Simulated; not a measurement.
# K2Nb, r2SCAN: a self-consistent calculation at fixed positions

Program: an electronic-structure code (development build), plane waves with its own PAW datasets. The cell is a known structure type with other elements put in, at an estimated volume. It was generated, and needn't be a real material.

## Input

Lengths are in Å, energies in eV and positions fractional. Keys for the starting density, mixing and convergence are left out.

```yaml
crystal:
  lattice:
    - [0.0, 3.347234, 3.347234]
    - [3.347234, 0.0, 3.347234]
    - [3.347234, 3.347234, 0.0]
  atoms:
    - { symbol: K, position: [0.25, 0.25, 0.25] }
    - { symbol: K, position: [0.75, 0.75, 0.75] }
    - { symbol: Nb, position: [0.0, 0.0, 0.0] }
kpoints:
  mp_grid: { grid: [5, 5, 5], shift: [0.0, 0.0, 0.0] }
magnetization:
  spin_polarized: false
scf:
  occupations: { method: fermi_dirac }
  lower_state_search: "off"
hamiltonian:
  pseudopotentials: { kind: paw }
  xc: r2scan
basis:
  ecutwfc: 500
```

## Result

- Free energy: -7639.2493 eV per cell, -2546.4164 eV per atom (its zero depends on the PAW datasets)
- Energy extrapolated to zero smearing: -7639.1714 eV per cell
- Valence electrons: 31
- k-points at the start of the run: 10
- Spin: not polarised

Electrons near each atom are the smooth valence density's integral over a sphere (radii in Å: K 1.40, Nb 1.40). The spheres may overlap, only waves up to 11 Å⁻¹ are summed, and the values aren't ionic charges.

| Atom | Electrons |
|---|---|
| K 1 | 8.11 |
| K 2 | 8.11 |
| Nb 3 | 11.45 |

Long-wave Fourier components of the smooth valence density, as its integral over the cell times exp(-iG·r), in electrons:

| h k l | d, Å | Re | Im |
|---|---|---|---|
| 0 0 1 | 3.865 | 8.56 | 0.00 |
| 0 1 0 | 3.865 | 8.56 | 0.00 |
| 1 0 0 | 3.865 | 8.56 | 0.00 |
| 1 1 1 | 3.865 | 8.56 | 0.00 |
| 0 1 1 | 3.347 | -3.18 | 0.00 |
| 1 0 1 | 3.347 | -3.18 | 0.00 |
| 1 1 0 | 3.347 | -3.18 | 0.00 |
| 0 1 -1 | 2.367 | 12.7 | 0.00 |
| 1 0 -1 | 2.367 | 12.7 | 0.00 |
| 1 1 2 | 2.367 | 12.7 | 0.00 |
| 1 2 1 | 2.367 | 12.7 | 0.00 |
| 1 -1 0 | 2.367 | 12.7 | 0.00 |
| 2 1 1 | 2.367 | 12.7 | 0.00 |
| 0 1 2 | 2.018 | 3.91 | 0.00 |

This state isn't known to be the ground state.
